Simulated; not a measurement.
# Ag3Tb3Sn3, r2SCAN: a self-consistent calculation at fixed positions

Program: an electronic-structure code (development build), plane waves with its own PAW datasets. The cell is a known structure type with other elements put in, at an estimated volume. It was generated, and needn't be a real material.

## Input

Lengths are in Å, energies in eV and positions fractional. Keys for the starting density, mixing and convergence are left out.

```yaml
crystal:
  lattice:
    - [7.35062366, 0.0, 0.0]
    - [-3.67531233, 6.36582757, 0.0]
    - [0.0, 0.0, 4.25436409]
  atoms:
    - { symbol: Ag, position: [0.0, 0.0, 0.0] }
    - { symbol: Tb, position: [0.5867, 0.0, 0.0], spin: 6.0 }
    - { symbol: Tb, position: [0.4133, 0.4133, 0.0], spin: -6.0 }
    - { symbol: Tb, position: [0.0, 0.5867, 0.0], spin: 6.0 }
    - { symbol: Sn, position: [0.2467, 0.0, 0.5] }
    - { symbol: Sn, position: [0.7533, 0.7533, 0.5] }
    - { symbol: Sn, position: [0.0, 0.2467, 0.5] }
    - { symbol: Ag, position: [0.3333, 0.6667, 0.5] }
    - { symbol: Ag, position: [0.6667, 0.3333, 0.5] }
kpoints:
  mp_grid: { grid: [3, 3, 4], shift: [0.0, 0.0, 0.5] }
magnetization:
  spin_polarized: true
scf:
  occupations: { method: cold, width: 0.0102 }
hamiltonian:
  pseudopotentials: { kind: paw }
  xc: r2scan
basis:
  ecutwfc: 500
```

## Result

- Free energy: -70802.5344 eV per cell, -7866.9483 eV per atom (its zero depends on the PAW datasets)
- Energy extrapolated to zero smearing: -70802.5344 eV per cell
- Valence electrons: 156
- k-points at the start of the run: 18 (the crystal's symmetry wasn't imposed)
- Spin: collinear
- Total spin moment of the cell: about 5.8 μB

Electrons near each atom are the smooth valence density's integral over a sphere (radii in Å: Ag 1.40, Tb 1.40, Sn 1.40). The spheres may overlap, only waves up to 11 Å⁻¹ are summed, and the values aren't ionic charges. The spin moments are the program's own, from other spheres that don't overlap.

| Atom | Electrons | Spin moment, μB |
|---|---|---|
| Ag 1 | 18.36 | -0.01 |
| Tb 2 | 16.71 | 5.98 |
| Tb 3 | 16.71 | -6.04 |
| Tb 4 | 16.71 | 5.99 |
| Sn 5 | 12.41 | -0.02 |
| Sn 6 | 12.41 | -0.02 |
| Sn 7 | 12.41 | -0.01 |
| Ag 8 | 18.30 | -0.01 |
| Ag 9 | 18.30 | -0.01 |

Long-wave Fourier components of the smooth valence density, as the integral over the cell of the density times exp(-iG·r), in electrons:

| h k l | d, Å | Re | Im |
|---|---|---|---|
| 0 1 0 | 6.366 | 0.86 | 0.00 |
| 1 -1 0 | 6.366 | 0.84 | 0.00 |
| 1 0 0 | 6.366 | 0.86 | 0.00 |
| 0 0 1 | 4.254 | -3.67 | 0.00 |
| 1 -2 0 | 3.675 | 17.5 | 6.60 |
| 1 1 0 | 3.675 | 17.5 | 6.61 |
| 2 -1 0 | 3.675 | 17.5 | -6.61 |
| 0 1 1 | 3.537 | 9.23 | 0.00 |
| 0 1 -1 | 3.537 | 9.23 | 0.00 |
| 1 -1 1 | 3.537 | 9.25 | 0.00 |
| 1 -1 -1 | 3.537 | 9.24 | 0.01 |
| 1 0 1 | 3.537 | 9.23 | 0.00 |
| 1 0 -1 | 3.537 | 9.23 | 0.00 |
| 0 2 0 | 3.183 | 14.3 | 0.00 |

This state isn't known to be the ground state. An open f shell has many self-consistent states, and a run often ends in a higher one.
